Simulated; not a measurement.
# Ta4Se8Ga, PBE: a self-consistent calculation at fixed positions

Program: an electronic-structure code (development build), plane waves with its own PAW datasets. The cell is a known structure type with other elements put in, at an estimated volume. It was generated, and needn't be a real material.

## Input

Lengths are in Å, energies in eV and positions fractional. Keys for the starting density, mixing and convergence are left out.

```yaml
crystal:
  lattice:
    - [7.175965, 0.0, 0.0]
    - [3.525759, 6.250082, 0.0]
    - [3.525759, 2.059139, 5.901139]
  atoms:
    - { symbol: Ta, position: [0.4016, 0.4016, 0.4016] }
    - { symbol: Se, position: [0.64, 0.64, 0.64] }
    - { symbol: Se, position: [0.138, 0.138, 0.138] }
    - { symbol: Se, position: [0.142, 0.142, 0.593] }
    - { symbol: Se, position: [0.593, 0.142, 0.142] }
    - { symbol: Se, position: [0.142, 0.593, 0.142] }
    - { symbol: Ga, position: [0.0, 0.0, 0.0] }
    - { symbol: Ta, position: [0.399, 0.399, 0.804] }
    - { symbol: Ta, position: [0.804, 0.399, 0.399] }
    - { symbol: Ta, position: [0.399, 0.804, 0.399] }
    - { symbol: Se, position: [0.64, 0.64, 0.09] }
    - { symbol: Se, position: [0.09, 0.64, 0.64] }
    - { symbol: Se, position: [0.64, 0.09, 0.64] }
kpoints:
  mp_grid: { grid: [3, 3, 3], shift: [0.5, 0.5, 0.5] }
magnetization:
  spin_polarized: false
scf:
  occupations: { method: fermi_dirac }
  lower_state_search: "off"
hamiltonian:
  pseudopotentials: { kind: paw }
  xc: pbe
basis:
  ecutwfc: 420
```

## Result

- Free energy: -87273.7131 eV per cell, -6713.3625 eV per atom (its zero depends on the PAW datasets)
- Energy extrapolated to zero smearing: -87273.6218 eV per cell
- Valence electrons: 193
- k-points at the start of the run: 6
- Spin: not polarised

Electrons near each atom are the smooth valence density's integral over a sphere (radii in Å: Ta 1.40, Se 1.40, Ga 1.40). The spheres may overlap, only waves up to 11 Å⁻¹ are summed, and the values aren't ionic charges.

| Atom | Electrons |
|---|---|
| Ta 1 | 11.56 |
| Se 2 | 15.30 |
| Se 3 | 15.21 |
| Se 4 | 15.20 |
| Se 5 | 15.20 |
| Se 6 | 15.20 |
| Ga 7 | 12.22 |
| Ta 8 | 11.47 |
| Ta 9 | 11.47 |
| Ta 10 | 11.47 |
| Se 11 | 15.36 |
| Se 12 | 15.36 |
| Se 13 | 15.36 |

Long-wave Fourier components of the smooth valence density, as its integral over the cell times exp(-iG·r), in electrons:

| h k l | d, Å | Re | Im |
|---|---|---|---|
| 0 1 0 | 5.901 | -10.8 | -8.60 |
| 1 0 0 | 5.901 | -10.8 | -8.60 |
| 0 0 1 | 5.901 | -10.8 | -8.60 |
| 1 1 1 | 5.834 | -9.49 | 6.99 |
| 0 1 1 | 5.096 | 6.98 | 0.52 |
| 1 1 0 | 5.096 | 6.98 | 0.52 |
| 1 0 1 | 5.096 | 6.98 | 0.52 |
| 1 -1 0 | 3.619 | 14.9 | 0.00 |
| 0 1 -1 | 3.619 | 14.9 | 0.00 |
| 1 0 -1 | 3.619 | 14.9 | 0.00 |
| 1 2 1 | 3.588 | 14.7 | -0.92 |
| 2 1 1 | 3.588 | 14.7 | -0.92 |
| 1 1 2 | 3.588 | 14.7 | -0.92 |
| 1 1 -1 | 3.085 | 15.2 | 9.54 |

This state isn't known to be the ground state.
